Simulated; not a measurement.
# AsLu, PBE0: a self-consistent calculation at fixed positions

Program: an electronic-structure code (development build), plane waves with its own PAW datasets. The cell is a known structure type with other elements put in, then strained and with its atoms displaced. It was generated, and needn't be a real material.

## Input

Lengths are in Å, energies in eV and positions fractional. Keys for the starting density, mixing and convergence are left out.

```yaml
crystal:
  lattice:
    - [-0.022488, 2.638856, 2.552974]
    - [2.686043, -0.014512, 2.544999]
    - [2.67651, 2.621348, -0.00498]
  atoms:
    - { symbol: As, position: [0.482943, 0.509532, 0.513207] }
    - { symbol: Lu, position: [0.987387, 0.014798, 0.009176] }
kpoints:
  mp_grid: { grid: [4, 4, 4], shift: [0, 0, 0] }
magnetization:
  spin_polarized: false
scf:
  occupations: { method: fermi_dirac }
hamiltonian:
  pseudopotentials: { kind: paw }
  xc: pbe0
basis:
  ecutwfc: 420
```

## Result

The hybrid ran on the mesh above. Its free energy and density were then corrected to a 6×6×6 mesh, by adding the change that a PBE run showed between the two meshes.

- Free energy: -19589.5143 eV per cell, -9794.7572 eV per atom (its zero depends on the PAW datasets)
- Valence electrons: 40
- k-points at the start of the run: 36
- Spin: not polarised

Electrons near each atom are the smooth valence density's integral over a sphere (radii in Å: As 1.40, Lu 1.40). The spheres may overlap, only waves up to 11 Å⁻¹ are summed, and the values aren't ionic charges.

| Atom | Electrons |
|---|---|
| As 1 | 14.72 |
| Lu 2 | 23.27 |

Long-wave Fourier components of the smooth valence density, as its integral over the cell times exp(-iG·r), in electrons:

| h k l | d, Å | Re | Im |
|---|---|---|---|
| 1 0 0 | 3.049 | 7.11 | 0.27 |
| 0 1 0 | 3.037 | 7.03 | -1.00 |
| 0 0 1 | 3.023 | 7.08 | -0.15 |
| 1 1 1 | 3.016 | 7.03 | -0.87 |
| 0 1 1 | 2.692 | 25.2 | -3.76 |
| 1 0 1 | 2.637 | 25.1 | 0.57 |
| 1 1 0 | 2.551 | 24.4 | 0.22 |
| 1 -1 0 | 1.895 | 18.3 | 3.15 |
| 1 1 2 | 1.873 | 18.2 | -2.29 |
| 1 0 -1 | 1.857 | 17.9 | 2.82 |
| 1 2 1 | 1.847 | 17.8 | -2.50 |
| 2 1 1 | 1.835 | 17.8 | 0.55 |
| 0 1 -1 | 1.833 | 17.8 | -0.25 |
| 1 -1 -1 | 1.620 | 4.05 | 0.83 |

This state isn't known to be the ground state.
